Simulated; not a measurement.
# N2Ag2O2C2, a composed functional: a self-consistent calculation at fixed positions

Program: an electronic-structure code (development build), plane waves with its own PAW datasets. The cell is strained, with displaced atoms. It was generated, and needn't be a real material.

## Input

Lengths are in Å, energies in eV and positions fractional. Keys for the starting density, mixing and convergence are left out.

```yaml
crystal:
  lattice:
    - [5.3594, 0.129626, -0.007293]
    - [0.150918, 6.266201, 0.04106]
    - [-0.004552, 0.022012, 3.285151]
  atoms:
    - { symbol: "N", position: [0.814, 0.238685, 0.228018] }
    - { symbol: "N", position: [0.165454, 0.748022, 0.758383] }
    - { symbol: Ag, position: [0.001979, 0.987012, 0.960236] }
    - { symbol: Ag, position: [0.98226, 0.49217, 0.989275] }
    - { symbol: O, position: [0.38368, 0.231331, 0.441305] }
    - { symbol: O, position: [0.648647, 0.742452, 0.584368] }
    - { symbol: C, position: [0.572712, 0.236954, 0.318017] }
    - { symbol: C, position: [0.414613, 0.762505, 0.688138] }
kpoints:
  mp_grid: { grid: [4, 3, 6], shift: [0.5, 0.0, 0.0] }
magnetization:
  spin_polarized: false
scf:
  occupations: { method: cold, width: 0.2765 }
  lower_state_search: "off"
hamiltonian:
  pseudopotentials: { kind: paw }
  xc: { exchange: r2scan, correlation: pbe }
basis:
  ecutwfc: 500
```

## Result

- Free energy: -17611.3134 eV per cell, -2201.4142 eV per atom (its zero depends on the PAW datasets)
- Energy extrapolated to zero smearing: -17611.3134 eV per cell
- Valence electrons: 68
- k-points at the start of the run: 36
- Spin: not polarised

Electrons near each atom are the smooth valence density's integral over a sphere (radii in Å: N 1.02, Ag 1.40, O 0.95, C 1.06). The spheres may overlap, only waves up to 11 Å⁻¹ are summed, and the values aren't ionic charges.

| Atom | Electrons |
|---|---|
| N 1 | 5.26 |
| N 2 | 5.27 |
| Ag 3 | 18.51 |
| Ag 4 | 18.20 |
| O 5 | 6.19 |
| O 6 | 5.81 |
| C 7 | 5.68 |
| C 8 | 4.58 |

Long-wave Fourier components of the smooth valence density, as its integral over the cell times exp(-iG·r), in electrons:

| h k l | d, Å | Re | Im |
|---|---|---|---|
| 0 1 0 | 6.260 | 1.16 | 0.60 |
| 1 0 0 | 5.355 | 24.1 | 2.47 |
| 1 1 0 | 4.170 | 2.05 | -0.40 |
| 1 -1 0 | 3.975 | -2.99 | -3.87 |
| 0 0 1 | 3.285 | 16.9 | 4.89 |
| 0 2 0 | 3.130 | 5.62 | 1.33 |
| 0 1 1 | 2.925 | -15.0 | 2.16 |
| 0 1 -1 | 2.893 | 13.2 | -1.15 |
| 1 0 -1 | 2.804 | 25.6 | -2.88 |
| 1 0 1 | 2.796 | 34.7 | 5.23 |
| 1 2 0 | 2.761 | 29.6 | 4.40 |
| 2 0 0 | 2.677 | 20.2 | 2.10 |
| 1 -2 0 | 2.647 | 28.3 | -3.30 |
| 1 1 1 | 2.588 | 7.71 | -0.08 |

This state isn't known to be the ground state.
